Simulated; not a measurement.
# S8Mg2Sc4, a composed functional: a self-consistent calculation at fixed positions

Program: an electronic-structure code (development build), plane waves with its own PAW datasets. The cell is strained, with displaced atoms. It was generated, and needn't be a real material.

## Input

Lengths are in Å, energies in eV and positions fractional. Keys for the starting density, mixing and convergence are left out.

```yaml
crystal:
  lattice:
    - [-0.05321, 5.275306, 5.387984]
    - [5.380715, -0.119101, 5.453875]
    - [5.425054, 5.385536, -0.16344]
  atoms:
    - { symbol: S, position: [0.372998, 0.375483, 0.405251] }
    - { symbol: S, position: [0.411019, 0.851631, 0.877233] }
    - { symbol: S, position: [0.389418, 0.381209, 0.856451] }
    - { symbol: S, position: [0.864909, 0.410242, 0.855913] }
    - { symbol: S, position: [0.857991, 0.375772, 0.385617] }
    - { symbol: S, position: [0.878402, 0.871375, 0.857491] }
    - { symbol: S, position: [0.374945, 0.883983, 0.383063] }
    - { symbol: S, position: [0.86301, 0.872435, 0.414504] }
    - { symbol: Mg, position: [0.988047, 0.004544, 0.998068] }
    - { symbol: Mg, position: [0.245325, 0.255697, 0.249508] }
    - { symbol: Sc, position: [0.610124, 0.616802, 0.639052] }
    - { symbol: Sc, position: [0.123328, 0.634939, 0.616168] }
    - { symbol: Sc, position: [0.611193, 0.627486, 0.121885] }
    - { symbol: Sc, position: [0.622763, 0.133711, 0.620688] }
kpoints:
  mp_grid: { grid: [3, 3, 3], shift: [0.0, 0.0, 0.0] }
magnetization:
  spin_polarized: false
scf:
  occupations: { method: fermi_dirac, width: 0.0649 }
  lower_state_search: "off"
hamiltonian:
  pseudopotentials: { kind: paw }
  xc: { exchange: r2scan, correlation: pbe }
basis:
  ecutwfc: 500
```

## Result

- Free energy: -19691.0655 eV per cell, -1406.5047 eV per atom (its zero depends on the PAW datasets)
- Energy extrapolated to zero smearing: -19691.0655 eV per cell
- Valence electrons: 112
- k-points at the start of the run: 14
- Spin: not polarised

Electrons near each atom are the smooth valence density's integral over a sphere (radii in Å: S 1.32, Mg 1.40, Sc 1.40). The spheres may overlap, only waves up to 11 Å⁻¹ are summed, and the values aren't ionic charges.

| Atom | Electrons |
|---|---|
| S 1 | 5.48 |
| S 2 | 5.48 |
| S 3 | 5.45 |
| S 4 | 5.44 |
| S 5 | 5.43 |
| S 6 | 5.45 |
| S 7 | 5.41 |
| S 8 | 5.44 |
| Mg 9 | 8.83 |
| Mg 10 | 9.02 |
| Sc 11 | 9.41 |
| Sc 12 | 9.40 |
| Sc 13 | 9.34 |
| Sc 14 | 9.42 |

Long-wave Fourier components of the smooth valence density, as its integral over the cell times exp(-iG·r), in electrons:

| h k l | d, Å | Re | Im |
|---|---|---|---|
| 0 0 1 | 6.402 | -7.19 | 7.84 |
| 0 1 0 | 6.335 | -6.08 | 5.29 |
| 1 0 0 | 6.233 | -6.88 | 5.62 |
| 1 1 1 | 6.152 | -5.88 | -5.40 |
| 1 1 0 | 5.498 | 1.90 | 0.58 |
| 0 1 1 | 5.429 | -1.96 | 0.15 |
| 1 0 1 | 5.386 | -3.05 | 0.45 |
| 0 1 -1 | 3.931 | 15.6 | 2.65 |
| 1 0 -1 | 3.898 | 15.6 | 1.76 |
| 1 2 1 | 3.829 | 15.5 | 1.17 |
| 1 -1 0 | 3.828 | 15.7 | 0.90 |
| 1 1 2 | 3.820 | 16.0 | 1.36 |
| 2 1 1 | 3.769 | 15.4 | 1.29 |
| 1 1 -1 | 3.361 | 16.3 | -19.3 |

This state isn't known to be the ground state.
